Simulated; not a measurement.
# Mo2Al5Si2Ru3, r2SCAN +U: a self-consistent calculation at fixed positions

Program: an electronic-structure code (development build), plane waves with its own PAW datasets. The cell is a stack of two films. It was generated, and needn't be a real material.

## Input

Lengths are in Å, energies in eV and positions fractional. Keys for the starting density, mixing and convergence are left out.

```yaml
crystal:
  lattice:
    - [3.221745, -0.008013, -0.011794]
    - [0.007873, -3.224319, -0.024254]
    - [-0.063855, 0.133663, 17.562257]
  atoms:
    - { symbol: Mo, position: [0.631518, 0.828325, 0.229375] }
    - { symbol: Mo, position: [0.649337, 0.322794, 0.048542] }
    - { symbol: Al, position: [0.600035, 0.799212, 0.438612] }
    - { symbol: Al, position: [0.142652, 0.324881, 0.331639] }
    - { symbol: Si, position: [0.136146, 0.340109, 0.172318] }
    - { symbol: Si, position: [0.166949, 0.850479, 0.102387] }
    - { symbol: Ru, position: [0.164465, 0.157072, 0.552985] }
    - { symbol: Ru, position: [0.209782, 0.182509, 0.705268] }
    - { symbol: Ru, position: [0.208628, 0.204176, 0.854751] }
    - { symbol: Al, position: [0.694407, 0.706634, 0.628611] }
    - { symbol: Al, position: [0.715775, 0.706699, 0.779839] }
    - { symbol: Al, position: [0.711199, 0.684881, 0.931907] }
kpoints:
  mp_grid: { grid: [6, 6, 1], shift: [0.0, 0.5, 0.0] }
magnetization:
  spin_polarized: false
scf:
  occupations: { method: fermi_dirac, width: 0.0614 }
  lower_state_search: "off"
hamiltonian:
  pseudopotentials: { kind: paw }
  xc: r2scan
  hubbard:
    projectors: all-electron-ortho-atomic
    sites:
      - { species: Mo, l: d, u_eff: 1.55 }
      - { species: Ru, l: d, u_eff: 2.99 }
basis:
  ecutwfc: 500
```

## Result

- Free energy: -31575.3870 eV per cell, -2631.2823 eV per atom (its zero depends on the PAW datasets)
- Energy extrapolated to zero smearing: -31575.3448 eV per cell
- Valence electrons: 99
- k-points at the start of the run: 18
- Spin: not polarised

Electrons near each atom are the smooth valence density's integral over a sphere (radii in Å: Mo 1.40, Al 1.40, Si 1.40, Ru 1.40). The spheres may overlap, only waves up to 11 Å⁻¹ are summed, and the values aren't ionic charges.

| Atom | Electrons |
|---|---|
| Mo 1 | 12.93 |
| Mo 2 | 13.05 |
| Al 3 | 1.80 |
| Al 4 | 1.98 |
| Si 5 | 4.66 |
| Si 6 | 4.66 |
| Ru 7 | 15.16 |
| Ru 8 | 15.44 |
| Ru 9 | 15.36 |
| Al 10 | 2.44 |
| Al 11 | 2.53 |
| Al 12 | 2.40 |

Eigenvalues of the Hubbard occupation matrices (for one spin):

- Mo 1 4d: 0.48 0.51 0.60 0.62 0.66
- Mo 2 4d: 0.51 0.52 0.58 0.60 0.67
- Ru 7 4d: 0.63 0.73 0.77 0.82 0.88
- Ru 8 4d: 0.63 0.67 0.82 0.83 0.86
- Ru 9 4d: 0.63 0.72 0.82 0.84 0.86

Long-wave Fourier components of the smooth valence density, as its integral over the cell times exp(-iG·r), in electrons:

| h k l | d, Å | Re | Im |
|---|---|---|---|
| 0 0 1 | 17.560 | 7.25 | 11.8 |
| 0 0 2 | 8.780 | -7.85 | -15.6 |
| 0 0 3 | 5.854 | -8.93 | 6.95 |
| 0 0 4 | 4.390 | 6.26 | -10.1 |
| 0 0 5 | 3.512 | -5.61 | -12.4 |
| 0 1 0 | 3.224 | 12.6 | -26.3 |
| 1 0 0 | 3.222 | 0.85 | -16.5 |
| 0 1 -1 | 3.180 | -30.3 | -6.58 |
| 1 0 -1 | 3.173 | -33.3 | -0.66 |
| 1 0 1 | 3.165 | 16.8 | 22.5 |
| 0 1 1 | 3.163 | 14.9 | 4.20 |
| 0 1 -2 | 3.041 | -2.68 | -5.60 |
| 1 0 -2 | 3.032 | -0.48 | 2.94 |
| 1 0 2 | 3.017 | 4.32 | 4.75 |

This state isn't known to be the ground state.
